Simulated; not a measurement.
# Pr2O4H2, r2SCAN +U: a self-consistent calculation at fixed positions

Program: an electronic-structure code (development build), plane waves with its own PAW datasets. The cell is a known structure type with other elements put in, at an estimated volume. It was generated, and needn't be a real material.

## Input

Lengths are in Å, energies in eV and positions fractional. Keys for the starting density, mixing and convergence are left out.

```yaml
crystal:
  lattice:
    - [-4.46926542, 0.0, 0.0]
    - [0.0, 0.0, 3.53383789]
    - [0.0, 7.22358119, 1.76691944]
  atoms:
    - { symbol: Pr, position: [0.75, 0.322, 0.356] }
    - { symbol: Pr, position: [0.25, 0.678, 0.644] }
    - { symbol: O, position: [0.75, 0.718, 0.564] }
    - { symbol: O, position: [0.25, 0.282, 0.436] }
    - { symbol: O, position: [0.75, 0.925, 0.15] }
    - { symbol: O, position: [0.25, 0.075, 0.85] }
    - { symbol: H, position: [0.0, 0.0, 0.0] }
    - { symbol: H, position: [0.5, 0.0, 0.0] }
kpoints:
  mp_grid: { grid: [4, 5, 3], shift: [0.0, 0.5, 0.0] }
magnetization:
  spin_polarized: true
scf:
  occupations: { method: fermi_dirac }
hamiltonian:
  pseudopotentials: { kind: paw }
  xc: r2scan
  hubbard:
    projectors: all-electron-ortho-atomic
    sites: [{ species: Pr, l: f, u: 4.2, j: 0.91 }]
basis:
  ecutwfc: 500
```

## Result

- Free energy: -16211.1211 eV per cell, -2026.3901 eV per atom (its zero depends on the PAW datasets)
- Energy extrapolated to zero smearing: -16211.1211 eV per cell
- Valence electrons: 52
- k-points at the start of the run: 31 (the crystal's symmetry wasn't imposed)
- Spin: collinear
- Total spin moment of the cell: about 4.0 μB

Electrons near each atom are the smooth valence density's integral over a sphere (radii in Å: Pr 1.40, O 0.95, H 0.66). The spheres may overlap, only waves up to 11 Å⁻¹ are summed, and the values aren't ionic charges. The spin moments are the program's own, from other spheres that don't overlap.

| Atom | Electrons | Spin moment, μB |
|---|---|---|
| Pr 1 | 10.62 | 1.89 |
| Pr 2 | 10.62 | 1.89 |
| O 3 | 5.79 | -0.03 |
| O 4 | 5.79 | -0.03 |
| O 5 | 5.64 | -0.01 |
| O 6 | 5.64 | -0.01 |
| H 7 | 0.44 | 0.00 |
| H 8 | 0.44 | 0.00 |

Long-wave Fourier components of the smooth valence density, as the integral over the cell of the density times exp(-iG·r), in electrons:

| h k l | d, Å | Re | Im |
|---|---|---|---|
| 0 0 1 | 7.224 | -15.7 | 0.00 |
| 1 0 1 | 3.801 | 15.9 | 0.00 |
| 1 0 -1 | 3.801 | -15.9 | 0.00 |
| 0 0 2 | 3.612 | 1.83 | 0.00 |
| 0 1 1 | 3.433 | 1.99 | 0.00 |
| 0 1 0 | 3.433 | 1.99 | 0.00 |
| 0 1 2 | 2.849 | 17.6 | 0.00 |
| 0 1 -1 | 2.849 | 17.6 | 0.00 |
| 1 0 2 | 2.809 | 4.57 | 0.00 |
| 1 0 -2 | 2.809 | -4.57 | 0.00 |
| 1 1 1 | 2.722 | 3.41 | 0.02 |
| 1 -1 -1 | 2.722 | -3.41 | -0.02 |
| 1 1 0 | 2.722 | -3.41 | 0.02 |
| 1 -1 0 | 2.722 | 3.41 | -0.02 |

This state isn't known to be the ground state. An open f shell has many self-consistent states, and a run often ends in a higher one.
